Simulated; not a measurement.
# Co2Cl4, PBE +U: a self-consistent calculation at fixed positions

Program: an electronic-structure code (development build), plane waves with its own PAW datasets. The cell is a known structure type with other elements put in, at an estimated volume. It was generated, and needn't be a real material.

## Input

Lengths are in Å, energies in eV and positions fractional. Keys for the starting density, mixing and convergence are left out.

```yaml
crystal:
  lattice:
    - [5.87149104, 0.0, 0.0]
    - [0.0, 5.87149104, 0.0]
    - [0.0, 0.0, 3.85963448]
  atoms:
    - { symbol: Co, position: [0.0, 0.0, 0.0], spin: 3.0 }
    - { symbol: Co, position: [0.5, 0.5, 0.5], spin: 3.0 }
    - { symbol: Cl, position: [0.304, 0.304, 0.0] }
    - { symbol: Cl, position: [0.696, 0.696, 0.0] }
    - { symbol: Cl, position: [0.804, 0.196, 0.5] }
    - { symbol: Cl, position: [0.196, 0.804, 0.5] }
kpoints:
  mp_grid: { grid: [3, 3, 5], shift: [0.0, 0.0, 0.5] }
magnetization:
  spin_polarized: true
scf:
  occupations: { method: gaussian, width: 0.029 }
  lower_state_search: full
hamiltonian:
  pseudopotentials: { kind: paw }
  xc: pbe
  hubbard:
    projectors: all-electron-ortho-atomic
    sites: [{ species: Co, l: d, u_eff: 2.69 }]
basis:
  ecutwfc: 420
```

## Result

- Free energy: -14572.1958 eV per cell, -2428.6993 eV per atom (its zero depends on the PAW datasets)
- Energy extrapolated to zero smearing: -14572.1958 eV per cell
- Valence electrons: 62
- k-points at the start of the run: 23 (the crystal's symmetry wasn't imposed)
- Spin: collinear
- Total spin moment of the cell: about 0.0 μB

Electrons near each atom are the smooth valence density's integral over a sphere (radii in Å: Co 1.39, Cl 1.28). The spheres may overlap, only waves up to 11 Å⁻¹ are summed, and the values aren't ionic charges. The spin moments are the program's own, from other spheres that don't overlap.

| Atom | Electrons | Spin moment, μB |
|---|---|---|
| Co 1 | 15.85 | -2.62 |
| Co 2 | 15.85 | 2.62 |
| Cl 3 | 6.23 | 0.03 |
| Cl 4 | 6.23 | 0.03 |
| Cl 5 | 6.23 | -0.03 |
| Cl 6 | 6.23 | -0.03 |

Long-wave Fourier components of the smooth valence density, as its integral over the cell times exp(-iG·r), in electrons:

| h k l | d, Å | Re | Im |
|---|---|---|---|
| 1 1 0 | 4.152 | 30.1 | 0.00 |
| 1 -1 0 | 4.152 | 30.1 | 0.00 |
| 0 1 1 | 3.225 | 20.4 | 0.00 |
| 0 1 -1 | 3.225 | 20.4 | 0.00 |
| 1 0 1 | 3.225 | 20.4 | 0.00 |
| 1 0 -1 | 3.225 | 20.4 | 0.00 |
| 0 2 0 | 2.936 | 14.1 | 0.00 |
| 2 0 0 | 2.936 | 14.1 | 0.00 |
| 1 1 1 | 2.827 | -11.4 | 0.00 |
| 1 1 -1 | 2.827 | -11.4 | 0.00 |
| 1 -1 1 | 2.827 | 11.4 | 0.00 |
| 1 -1 -1 | 2.827 | 11.4 | 0.00 |
| 1 2 0 | 2.626 | 6.70 | 0.00 |
| 1 -2 0 | 2.626 | -6.70 | 0.00 |

This state isn't known to be the ground state.
